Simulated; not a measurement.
# Pt4Be6, HSE06: a self-consistent calculation at fixed positions

Program: an electronic-structure code (development build), plane waves with its own PAW datasets. The cell is a known structure type with other elements put in, then strained and with its atoms displaced. It was generated, and needn't be a real material.

## Input

Lengths are in Å, energies in eV and positions fractional. Keys for the starting density, mixing and convergence are left out.

```yaml
crystal:
  lattice:
    - [5.09662, 0.024108, 0.020507]
    - [2.518625, -6.151809, -0.063276]
    - [1.266309, -0.03911, -3.807236]
  atoms:
    - { symbol: Pt, position: [0.114459, 0.780767, 0.004423] }
    - { symbol: Pt, position: [0.902709, 0.2158, 0.99696] }
    - { symbol: Pt, position: [0.493457, 0.499569, 0.499732] }
    - { symbol: Pt, position: [0.002965, 0.506106, 0.493014] }
    - { symbol: Be, position: [0.686431, 0.009056, 0.511701] }
    - { symbol: Be, position: [0.308327, 0.996505, 0.473721] }
    - { symbol: Be, position: [0.554132, 0.245399, 0.815409] }
    - { symbol: Be, position: [0.202601, 0.242595, 0.179578] }
    - { symbol: Be, position: [0.443089, 0.763038, 0.184953] }
    - { symbol: Be, position: [0.790214, 0.757971, 0.831745] }
kpoints:
  mp_grid: { grid: [3, 2, 3], shift: [0, 0, 0] }
magnetization:
  spin_polarized: false
scf:
  occupations: { method: gaussian, width: 0.1893 }
hamiltonian:
  pseudopotentials: { kind: paw }
  xc: hse06
basis:
  ecutwfc: 420
```

## Result

The hybrid ran on the mesh above. Its free energy and density were then corrected to a 4×3×5 mesh, by adding the change that a PBE run showed between the two meshes.

- Free energy: -50649.5735 eV per cell, -5064.9574 eV per atom (its zero depends on the PAW datasets)
- Valence electrons: 84
- k-points at the start of the run: 10
- Spin: not polarised

Electrons near each atom are the smooth valence density's integral over a sphere (radii in Å: Pt 1.40, Be 1.31). The spheres may overlap, only waves up to 11 Å⁻¹ are summed, and the values aren't ionic charges.

| Atom | Electrons |
|---|---|
| Pt 1 | 17.34 |
| Pt 2 | 17.31 |
| Pt 3 | 17.42 |
| Pt 4 | 17.43 |
| Be 5 | 1.98 |
| Be 6 | 2.06 |
| Be 7 | 3.06 |
| Be 8 | 3.09 |
| Be 9 | 3.18 |
| Be 10 | 2.83 |

Long-wave Fourier components of the smooth valence density, as its integral over the cell times exp(-iG·r), in electrons:

| h k l | d, Å | Re | Im |
|---|---|---|---|
| 0 1 0 | 6.162 | -22.0 | 0.57 |
| 1 0 0 | 4.532 | 20.0 | -2.10 |
| 1 1 0 | 4.482 | 19.3 | 0.41 |
| 0 0 1 | 3.812 | -0.17 | -0.84 |
| 1 1 1 | 3.454 | 17.0 | -1.57 |
| 1 0 1 | 3.436 | 16.9 | -0.87 |
| 0 1 1 | 3.276 | 27.6 | 0.10 |
| 0 1 -1 | 3.208 | 25.9 | -0.69 |
| 1 -1 0 | 3.159 | -9.94 | 0.87 |
| 1 2 0 | 3.107 | -10.4 | -1.30 |
| 0 2 0 | 3.081 | 0.61 | -1.21 |
| 1 2 1 | 2.716 | -7.87 | 1.32 |
| 1 -1 1 | 2.689 | -7.80 | 0.91 |
| 1 0 -1 | 2.579 | 15.9 | 0.24 |

This state isn't known to be the ground state.
